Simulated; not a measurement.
# SrMn4, PBE: a self-consistent calculation at fixed positions

Program: an electronic-structure code (development build), plane waves with its own PAW datasets. The cell is a known structure type with other elements put in, then strained and with its atoms displaced. It was generated, and needn't be a real material.

## Input

Lengths are in Å, energies in eV and positions fractional. Keys for the starting density, mixing and convergence are left out.

```yaml
crystal:
  lattice:
    - [0.021666, 3.886472, 0.007217]
    - [3.880999, 0.021666, -0.022028]
    - [1.986966, 1.942394, -6.202505]
  atoms:
    - { symbol: Sr, position: [0.980991, 0.034572, 0.97607] }
    - { symbol: Mn, position: [0.320627, 0.335708, 0.30286] }
    - { symbol: Mn, position: [0.683488, 0.66471, 0.682224] }
    - { symbol: Mn, position: [0.7588, 0.238455, 0.501867] }
    - { symbol: Mn, position: [0.223856, 0.787465, 0.494814] }
kpoints:
  mp_grid: { grid: [5, 5, 3], shift: [0.0, 0.0, 0.0] }
magnetization:
  spin_polarized: false
scf:
  occupations: { method: fermi_dirac }
  lower_state_search: "off"
hamiltonian:
  pseudopotentials: { kind: paw }
  xc: pbe
basis:
  ecutwfc: 420
```

## Result

- Free energy: -19136.5916 eV per cell, -3827.3183 eV per atom (its zero depends on the PAW datasets)
- Energy extrapolated to zero smearing: -19136.4901 eV per cell
- Valence electrons: 70
- k-points at the start of the run: 38
- Spin: not polarised

Electrons near each atom are the smooth valence density's integral over a sphere (radii in Å: Sr 1.40, Mn 1.40). The spheres may overlap, only waves up to 11 Å⁻¹ are summed, and the values aren't ionic charges.

| Atom | Electrons |
|---|---|
| Sr 1 | 8.06 |
| Mn 2 | 14.90 |
| Mn 3 | 15.04 |
| Mn 4 | 15.05 |
| Mn 5 | 15.15 |

Long-wave Fourier components of the smooth valence density, as its integral over the cell times exp(-iG·r), in electrons:

| h k l | d, Å | Re | Im |
|---|---|---|---|
| 0 0 1 | 6.195 | -29.5 | 0.45 |
| 0 1 1 | 3.715 | -11.5 | -0.83 |
| 1 0 0 | 3.712 | -1.39 | 0.97 |
| 1 0 1 | 3.704 | -13.6 | 0.79 |
| 0 1 0 | 3.691 | -2.67 | -1.52 |
| 0 0 2 | 3.097 | 10.5 | 0.44 |
| 0 1 2 | 2.844 | 25.7 | 2.00 |
| 1 0 -1 | 2.836 | 22.5 | -1.41 |
| 1 0 2 | 2.825 | 25.4 | 3.45 |
| 0 1 -1 | 2.812 | 20.1 | -2.14 |
| 1 1 1 | 2.761 | 3.70 | 1.18 |
| 1 -1 0 | 2.731 | 4.68 | -1.46 |
| 1 1 2 | 2.527 | 19.2 | 0.39 |
| 1 1 0 | 2.517 | 11.4 | -0.69 |

This state isn't known to be the ground state.
